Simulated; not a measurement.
# F6FeBe, r2SCAN: a self-consistent calculation at fixed positions

Program: an electronic-structure code (development build), plane waves with its own PAW datasets. The cell is a known structure type with other elements put in, at an estimated volume. It was generated, and needn't be a real material.

## Input

Lengths are in Å, energies in eV and positions fractional. Keys for the starting density, mixing and convergence are left out.

```yaml
crystal:
  lattice:
    - [2.635629, 4.565039, 0.0]
    - [-2.635629, 4.565039, 0.0]
    - [0.0, -3.04336, 4.607763]
  atoms:
    - { symbol: F, position: [0.3557, 0.1713, 0.2649] }
    - { symbol: F, position: [0.7379, 0.3557, 0.2649] }
    - { symbol: F, position: [0.1713, 0.7379, 0.2649] }
    - { symbol: F, position: [0.6443, 0.8287, 0.7351] }
    - { symbol: F, position: [0.2621, 0.6443, 0.7351] }
    - { symbol: F, position: [0.8287, 0.2621, 0.7351] }
    - { symbol: Fe, position: [0.0, 0.0, 0.0] }
    - { symbol: Be, position: [0.5, 0.5, 0.5] }
kpoints:
  mp_grid: { grid: [4, 4, 4], shift: [0.0, 0.0, 0.0] }
magnetization:
  spin_polarized: false
scf:
  occupations: { method: fermi_dirac }
  lower_state_search: "off"
hamiltonian:
  pseudopotentials: { kind: paw }
  xc: r2scan
basis:
  ecutwfc: 500
```

## Result

- Free energy: -9435.5014 eV per cell, -1179.4377 eV per atom (its zero depends on the PAW datasets)
- Energy extrapolated to zero smearing: -9435.3355 eV per cell
- Valence electrons: 60
- k-points at the start of the run: 14
- Spin: not polarised

Electrons near each atom are the smooth valence density's integral over a sphere (radii in Å: F 0.96, Fe 1.40, Be 1.31). The spheres may overlap, only waves up to 11 Å⁻¹ are summed, and the values aren't ionic charges.

| Atom | Electrons |
|---|---|
| F 1 | 6.62 |
| F 2 | 6.62 |
| F 3 | 6.62 |
| F 4 | 6.62 |
| F 5 | 6.62 |
| F 6 | 6.62 |
| Fe 7 | 15.10 |
| Be 8 | 2.26 |

Long-wave Fourier components of the smooth valence density, as its integral over the cell times exp(-iG·r), in electrons:

| h k l | d, Å | Re | Im |
|---|---|---|---|
| 0 0 1 | 4.608 | 8.78 | 0.00 |
| 1 1 -1 | 4.335 | 9.44 | 0.00 |
| 0 1 0 | 4.335 | 9.44 | 0.00 |
| 1 0 0 | 4.335 | 9.44 | 0.00 |
| 0 1 -1 | 3.809 | 21.1 | 0.00 |
| 1 0 -1 | 3.809 | 21.1 | 0.00 |
| 1 1 0 | 3.809 | 21.1 | 0.00 |
| 1 1 -2 | 2.755 | 4.03 | 0.00 |
| 0 1 1 | 2.755 | 4.03 | 0.00 |
| 1 0 1 | 2.755 | 4.03 | 0.00 |
| 1 2 -1 | 2.636 | -2.12 | 0.00 |
| 1 -1 0 | 2.636 | -2.12 | 0.00 |
| 2 1 -1 | 2.636 | -2.12 | 0.00 |
| 0 1 -2 | 2.365 | 10.3 | 0.00 |

This state isn't known to be the ground state.
